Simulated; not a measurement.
# GdSi, PBE: a self-consistent calculation at fixed positions

Program: an electronic-structure code (development build), plane waves with its own PAW datasets. The cell is a known structure type with other elements put in, then strained and with its atoms displaced. It was generated, and needn't be a real material.

## Input

Lengths are in Å, energies in eV and positions fractional. Keys for the starting density, mixing and convergence are left out.

```yaml
crystal:
  lattice:
    - [-0.009771, 2.838714, 2.845536]
    - [2.838741, -0.002845, 2.83861]
    - [2.846763, 2.839811, -0.010868]
  atoms:
    - { symbol: Gd, position: [0.996397, 0.018679, 0.991109] }
    - { symbol: Si, position: [0.503949, 0.512005, 0.496131] }
kpoints:
  mp_grid: { grid: [6, 6, 6], shift: [0.0, 0.5, 0.0] }
magnetization:
  spin_polarized: false
scf:
  occupations: { method: fermi_dirac }
  lower_state_search: "off"
hamiltonian:
  pseudopotentials: { kind: paw }
  xc: pbe
basis:
  ecutwfc: 420
```

## Result

- Free energy: -9961.6670 eV per cell, -4980.8335 eV per atom (its zero depends on the PAW datasets)
- Energy extrapolated to zero smearing: -9961.2745 eV per cell
- Valence electrons: 22
- k-points at the start of the run: 108
- Spin: not polarised

Electrons near each atom are the smooth valence density's integral over a sphere (radii in Å: Gd 1.40, Si 1.40). The spheres may overlap, only waves up to 11 Å⁻¹ are summed, and the values aren't ionic charges.

| Atom | Electrons |
|---|---|
| Gd 1 | 15.93 |
| Si 2 | 3.33 |

Long-wave Fourier components of the smooth valence density, as its integral over the cell times exp(-iG·r), in electrons:

| h k l | d, Å | Re | Im |
|---|---|---|---|
| 0 0 1 | 3.293 | 9.89 | 0.60 |
| 1 0 0 | 3.291 | 9.90 | 0.30 |
| 0 1 0 | 3.281 | 9.82 | -1.22 |
| 1 1 1 | 3.276 | 9.88 | -0.33 |
| 0 1 1 | 2.848 | 10.9 | -0.66 |
| 1 1 0 | 2.848 | 10.8 | -1.04 |
| 1 0 1 | 2.841 | 10.8 | 0.77 |
| 1 0 -1 | 2.020 | 6.71 | -0.22 |
| 0 1 -1 | 2.013 | 6.57 | -1.15 |
| 1 -1 0 | 2.012 | 6.60 | 0.93 |
| 1 1 2 | 2.010 | 6.66 | 0.11 |
| 2 1 1 | 2.010 | 6.65 | -0.11 |
| 1 2 1 | 2.007 | 6.56 | -1.03 |
| 1 1 -1 | 1.720 | 5.13 | -0.78 |

This state isn't known to be the ground state.
